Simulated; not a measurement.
# Te4AuAgSb2, PBEsol: a self-consistent calculation at fixed positions

Program: an electronic-structure code (development build), plane waves with its own PAW datasets. The cell is a crystal's, with a point defect. It was generated, and needn't be a real material.

## Input

Lengths are in Å, energies in eV and positions fractional. Keys for the starting density, mixing and convergence are left out.

```yaml
crystal:
  lattice:
    - [6.702168, 3.716969, 0.258632]
    - [-2.115616, 3.511825, -0.035131]
    - [-1.934975, 1.208656, 7.130418]
  atoms:
    - { symbol: Te, position: [0.139637, 0.628146, 0.734713] }
    - { symbol: Te, position: [0.620789, 0.123953, 0.764553] }
    - { symbol: Te, position: [0.381313, 0.90309, 0.228935] }
    - { symbol: Te, position: [0.863368, 0.367847, 0.240374] }
    - { symbol: Au, position: [0.242871, 0.271103, 0.481832] }
    - { symbol: Ag, position: [0.740705, 0.722428, 0.46871] }
    - { symbol: Sb, position: [0.962535, 0.958142, 0.989965] }
    - { symbol: Sb, position: [0.503925, 0.509032, 0.010809] }
kpoints:
  mp_grid: { grid: [3, 5, 3], shift: [0.5, 0.0, 0.0] }
magnetization:
  spin_polarized: false
scf:
  occupations: { method: fermi_dirac, width: 0.0367 }
  lower_state_search: "off"
hamiltonian:
  pseudopotentials: { kind: paw }
  xc: pbesol
basis:
  ecutwfc: 420
```

## Result

- Free energy: -60950.7728 eV per cell, -7618.8466 eV per atom (its zero depends on the PAW datasets)
- Energy extrapolated to zero smearing: -60950.7631 eV per cell
- Valence electrons: 132
- k-points at the start of the run: 23
- Spin: not polarised

Electrons near each atom are the smooth valence density's integral over a sphere (radii in Å: Te 1.40, Au 1.40, Ag 1.40, Sb 1.40). The spheres may overlap, only waves up to 11 Å⁻¹ are summed, and the values aren't ionic charges.

| Atom | Electrons |
|---|---|
| Te 1 | 14.00 |
| Te 2 | 14.08 |
| Te 3 | 14.11 |
| Te 4 | 14.13 |
| Au 5 | 17.70 |
| Ag 6 | 17.93 |
| Sb 7 | 12.99 |
| Sb 8 | 13.07 |

Long-wave Fourier components of the smooth valence density, as its integral over the cell times exp(-iG·r), in electrons:

| h k l | d, Å | Re | Im |
|---|---|---|---|
| 1 0 0 | 7.617 | -3.03 | 3.56 |
| 0 0 1 | 7.178 | -5.13 | -5.42 |
| 1 0 -1 | 5.537 | -5.98 | 2.75 |
| 1 0 1 | 4.959 | 0.84 | 5.61 |
| 0 1 0 | 3.955 | -2.89 | 2.18 |
| 0 1 1 | 3.924 | 5.26 | 2.56 |
| 2 0 0 | 3.808 | -10.8 | 1.28 |
| 0 0 2 | 3.589 | 3.85 | 4.17 |
| 1 -1 -1 | 3.586 | -6.50 | 3.36 |
| 2 0 -1 | 3.529 | 4.56 | 5.39 |
| 1 -1 0 | 3.519 | 4.41 | -0.41 |
| 1 1 0 | 3.502 | -8.36 | 2.06 |
| 1 1 1 | 3.398 | 2.03 | 9.54 |
| 1 0 -2 | 3.394 | 7.36 | 1.43 |

This state isn't known to be the ground state.
